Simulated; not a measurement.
# MnBi2Te4, PBE: a self-consistent calculation at fixed positions

Program: an electronic-structure code (development build), plane waves with its own PAW datasets. The cell is a slab in vacuum. It was generated, and needn't be a real material.

## Input

Lengths are in Å, energies in eV and positions fractional. Keys for the starting density, mixing and convergence are left out.

```yaml
crystal:
  lattice:
    - [7.22466, 0.0, 0.0]
    - [-2.539149, 13.600947, 0.0]
    - [0.0, 0.0, 13.778377]
  atoms:
    - { symbol: Mn, position: [0.239308, 0.012806, 0.084252] }
    - { symbol: Bi, position: [0.666509, 0.28757, 0.078927] }
    - { symbol: Bi, position: [0.815861, 0.730996, 0.079519] }
    - { symbol: Te, position: [0.395977, 0.401194, 0.068288] }
    - { symbol: Te, position: [0.12113, 0.597785, 0.082865] }
    - { symbol: Te, position: [0.54561, 0.891639, 0.080079] }
    - { symbol: Te, position: [0.968085, 0.121956, 0.076301] }
kpoints:
  mp_grid: { grid: [3, 2, 1], shift: [0.5, 0.0, 0.0] }
magnetization:
  spin_polarized: false
scf:
  occupations: { method: fermi_dirac }
  lower_state_search: "off"
hamiltonian:
  pseudopotentials: { kind: paw }
  xc: pbe
basis:
  ecutwfc: 420
```

## Result

- Free energy: -56601.9850 eV per cell, -8085.9979 eV per atom (its zero depends on the PAW datasets)
- Energy extrapolated to zero smearing: -56601.6505 eV per cell
- Valence electrons: 109
- k-points at the start of the run: 4
- Spin: not polarised

Electrons near each atom are the smooth valence density's integral over a sphere (radii in Å: Mn 1.40, Bi 1.40, Te 1.40). The spheres may overlap, only waves up to 11 Å⁻¹ are summed, and the values aren't ionic charges.

| Atom | Electrons |
|---|---|
| Mn 1 | 13.76 |
| Bi 2 | 12.67 |
| Bi 3 | 12.57 |
| Te 4 | 13.97 |
| Te 5 | 13.89 |
| Te 6 | 13.91 |
| Te 7 | 13.95 |

Long-wave Fourier components of the smooth valence density, as its integral over the cell times exp(-iG·r), in electrons:

| h k l | d, Å | Re | Im |
|---|---|---|---|
| 0 0 1 | 13.778 | 92.9 | -50.0 |
| 0 1 0 | 13.601 | 7.46 | -1.89 |
| 0 1 1 | 9.679 | 6.14 | -6.43 |
| 0 1 -1 | 9.679 | 6.05 | 2.17 |
| 1 0 0 | 7.102 | -1.00 | -2.38 |
| 0 0 2 | 6.889 | 53.0 | -80.2 |
| 1 -1 0 | 6.831 | 3.88 | -2.91 |
| 0 2 0 | 6.801 | 2.52 | 0.29 |
| 1 0 1 | 6.313 | -2.44 | -2.33 |
| 1 0 -1 | 6.313 | 0.09 | -1.97 |
| 0 1 2 | 6.146 | 2.21 | -9.53 |
| 0 1 -2 | 6.146 | 2.99 | 4.42 |
| 1 -1 1 | 6.120 | 2.09 | -2.93 |
| 1 -1 -1 | 6.120 | 5.81 | -1.71 |

This state isn't known to be the ground state.
